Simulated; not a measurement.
# TlHgAs3O6, PBE: a self-consistent calculation at fixed positions

Program: an electronic-structure code (development build), plane waves with its own PAW datasets. The cell is a known structure type with other elements put in, then strained and with its atoms displaced. It was generated, and needn't be a real material.

## Input

Lengths are in Å, energies in eV and positions fractional. Keys for the starting density, mixing and convergence are left out.

```yaml
crystal:
  lattice:
    - [5.997025, 0.014844, -0.027112]
    - [0.014844, 5.87958, 0.033456]
    - [-0.027112, 0.033456, 5.682514]
  atoms:
    - { symbol: Tl, position: [0.00184, 0.994078, 0.015591] }
    - { symbol: Hg, position: [0.493135, 0.501953, 0.496933] }
    - { symbol: As, position: [0.01685, 0.494339, 0.501459] }
    - { symbol: As, position: [0.500326, 0.99364, 0.496071] }
    - { symbol: As, position: [0.500847, 0.495509, 0.992269] }
    - { symbol: O, position: [0.998021, 0.233914, 0.500092] }
    - { symbol: O, position: [0.010321, 0.748903, 0.494106] }
    - { symbol: O, position: [0.50052, 0.001426, 0.234283] }
    - { symbol: O, position: [0.518557, 0.999858, 0.761413] }
    - { symbol: O, position: [0.251418, 0.498381, 0.993317] }
    - { symbol: O, position: [0.757023, 0.520697, 0.000211] }
kpoints:
  mp_grid: { grid: [3, 3, 3], shift: [0.5, 0.5, 0.0] }
magnetization:
  spin_polarized: false
scf:
  occupations: { method: fermi_dirac }
  lower_state_search: "off"
hamiltonian:
  pseudopotentials: { kind: paw }
  xc: pbe
basis:
  ecutwfc: 420
```

## Result

- Free energy: -43213.3153 eV per cell, -3928.4832 eV per atom (its zero depends on the PAW datasets)
- Energy extrapolated to zero smearing: -43213.2433 eV per cell
- Valence electrons: 114
- k-points at the start of the run: 14
- Spin: not polarised

Electrons near each atom are the smooth valence density's integral over a sphere (radii in Å: Tl 1.40, Hg 1.40, As 1.40, O 0.95). The spheres may overlap, only waves up to 11 Å⁻¹ are summed, and the values aren't ionic charges.

| Atom | Electrons |
|---|---|
| Tl 1 | 11.08 |
| Hg 2 | 18.64 |
| As 3 | 16.71 |
| As 4 | 16.89 |
| As 5 | 16.71 |
| O 6 | 5.83 |
| O 7 | 5.91 |
| O 8 | 5.93 |
| O 9 | 5.87 |
| O 10 | 5.92 |
| O 11 | 5.82 |

Long-wave Fourier components of the smooth valence density, as its integral over the cell times exp(-iG·r), in electrons:

| h k l | d, Å | Re | Im |
|---|---|---|---|
| 1 0 0 | 5.997 | -19.8 | -1.80 |
| 0 1 0 | 5.879 | -19.3 | 0.94 |
| 0 0 1 | 5.682 | -18.8 | -0.87 |
| 1 1 0 | 4.209 | 2.54 | 2.15 |
| 1 -1 0 | 4.188 | 3.26 | 2.75 |
| 1 0 -1 | 4.144 | 2.13 | 3.12 |
| 0 1 1 | 4.110 | 2.99 | -1.42 |
| 1 0 1 | 4.106 | 1.30 | 1.27 |
| 0 1 -1 | 4.062 | 2.50 | 2.03 |
| 1 -1 -1 | 3.395 | 26.2 | -3.16 |
| 1 1 1 | 3.385 | 22.6 | -0.54 |
| 1 1 -1 | 3.379 | 23.7 | 0.12 |
| 1 -1 1 | 3.347 | 24.0 | -3.73 |
| 2 0 0 | 2.998 | 57.4 | -2.38 |

This state isn't known to be the ground state.
